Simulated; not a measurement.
# OH2, r2SCAN: a self-consistent calculation at fixed positions

Program: an electronic-structure code (development build), plane waves with its own PAW datasets. The system is an isolated atom, molecule or cluster in a periodic box.

## Input

Lengths are in Å, energies in eV and positions fractional. Keys for the starting density, mixing and convergence are left out.

```yaml
crystal:
  lattice:
    - [11.327844, 0.0, 0.0]
    - [0.0, 10.486042, 0.0]
    - [0.0, 0.0, 10.474061]
  atoms:
    - { symbol: O, position: [0.517622929, 0.526869313, 0.526328108] }
    - { symbol: H, position: [0.43797109, 0.49105959, 0.525046806] }
    - { symbol: H, position: [0.56202891, 0.473130687, 0.473671892] }
kpoints:
  mp_grid: { grid: [1, 1, 1], shift: [0.0, 0.0, 0.0] }
magnetization:
  spin_polarized: false
scf:
  occupations: { method: gaussian, width: 0.1045 }
  lower_state_search: "off"
hamiltonian:
  pseudopotentials: { kind: paw }
  xc: r2scan
basis:
  ecutwfc: 500
```

## Result

- Free energy: -600.3463 eV per cell, -200.1154 eV per atom (its zero depends on the PAW datasets)
- Energy extrapolated to zero smearing: -600.3463 eV per cell
- Valence electrons: 8
- k-points at the start of the run: 1
- Spin: not polarised

Electrons near each atom are the smooth valence density's integral over a sphere (radii in Å: O 0.95, H 0.66). The spheres may overlap, only waves up to 11 Å⁻¹ are summed, and the values aren't ionic charges.

| Atom | Electrons |
|---|---|
| O 1 | 6.00 |
| H 2 | 1.03 |
| H 3 | 1.14 |

Long-wave Fourier components of the smooth valence density, as its integral over the cell times exp(-iG·r), in electrons:

| h k l | d, Å | Re | Im |
|---|---|---|---|
| 1 0 0 | 11.328 | -7.66 | 0.71 |
| 0 1 0 | 10.486 | -7.64 | 0.94 |
| 0 0 1 | 10.474 | -7.63 | 1.05 |
| 1 1 0 | 7.695 | 7.23 | -1.59 |
| 1 -1 0 | 7.695 | 7.41 | 0.23 |
| 1 0 1 | 7.690 | 7.25 | -1.70 |
| 1 0 -1 | 7.690 | 7.37 | 0.34 |
| 0 1 1 | 7.410 | 7.12 | -1.90 |
| 0 1 -1 | 7.410 | 7.45 | 0.12 |
| 1 1 1 | 6.201 | -6.68 | 2.47 |
| 1 1 -1 | 6.201 | -7.11 | 0.57 |
| 1 -1 1 | 6.201 | -7.17 | 0.77 |
| 1 -1 -1 | 6.201 | -6.97 | -1.23 |
| 2 0 0 | 5.664 | 6.74 | -1.31 |

This state isn't known to be the ground state.
